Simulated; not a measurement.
# Pt2LaK, PBE: a self-consistent calculation at fixed positions

Program: an electronic-structure code (development build), plane waves with its own PAW datasets. The cell is a known structure type with other elements put in, at an estimated volume. It was generated, and needn't be a real material.

## Input

Lengths are in Å, energies in eV and positions fractional. Keys for the starting density, mixing and convergence are left out.

```yaml
crystal:
  lattice:
    - [4.071123, 0.0, 0.0]
    - [-2.035562, 3.525701, 0.0]
    - [-2.035562, 1.175234, 6.977226]
  atoms:
    - { symbol: Pt, position: [0.23718, 0.76282, 0.71154] }
    - { symbol: Pt, position: [0.76282, 0.23718, 0.28846] }
    - { symbol: La, position: [0.5, 0.5, 0.5] }
    - { symbol: K, position: [0.0, 0.0, 0.0] }
kpoints:
  mp_grid: { grid: [5, 5, 3], shift: [0.0, 0.0, 0.0] }
magnetization:
  spin_polarized: false
scf:
  occupations: { method: fermi_dirac }
  lower_state_search: "off"
hamiltonian:
  pseudopotentials: { kind: paw }
  xc: pbe
basis:
  ecutwfc: 420
```

## Result

- Free energy: -32835.2841 eV per cell, -8208.8210 eV per atom (its zero depends on the PAW datasets)
- Energy extrapolated to zero smearing: -32835.2795 eV per cell
- Valence electrons: 56
- k-points at the start of the run: 24
- Spin: not polarised

Electrons near each atom are the smooth valence density's integral over a sphere (radii in Å: Pt 1.40, La 1.40, K 1.40). The spheres may overlap, only waves up to 11 Å⁻¹ are summed, and the values aren't ionic charges.

| Atom | Electrons |
|---|---|
| Pt 1 | 17.10 |
| Pt 2 | 17.10 |
| La 3 | 8.53 |
| K 4 | 7.96 |

Long-wave Fourier components of the smooth valence density, as its integral over the cell times exp(-iG·r), in electrons:

| h k l | d, Å | Re | Im |
|---|---|---|---|
| 0 0 1 | 6.977 | -8.90 | 0.00 |
| 0 0 2 | 3.489 | -11.1 | 0.00 |
| 0 1 0 | 3.477 | 2.67 | 0.00 |
| 1 0 0 | 3.477 | 2.67 | 0.00 |
| 1 -1 -1 | 3.477 | 2.67 | 0.00 |
| 1 0 -1 | 3.341 | -13.3 | 0.00 |
| 0 1 1 | 3.341 | -13.3 | 0.00 |
| 1 -1 0 | 3.341 | -13.3 | 0.00 |
| 0 1 -1 | 2.924 | 29.1 | 0.00 |
| 1 0 1 | 2.924 | 29.1 | 0.00 |
| 1 -1 -2 | 2.924 | 29.1 | 0.00 |
| 1 0 -2 | 2.697 | 8.99 | 0.00 |
| 0 1 2 | 2.697 | 8.99 | 0.00 |
| 1 -1 1 | 2.697 | 8.99 | 0.00 |

This state isn't known to be the ground state.
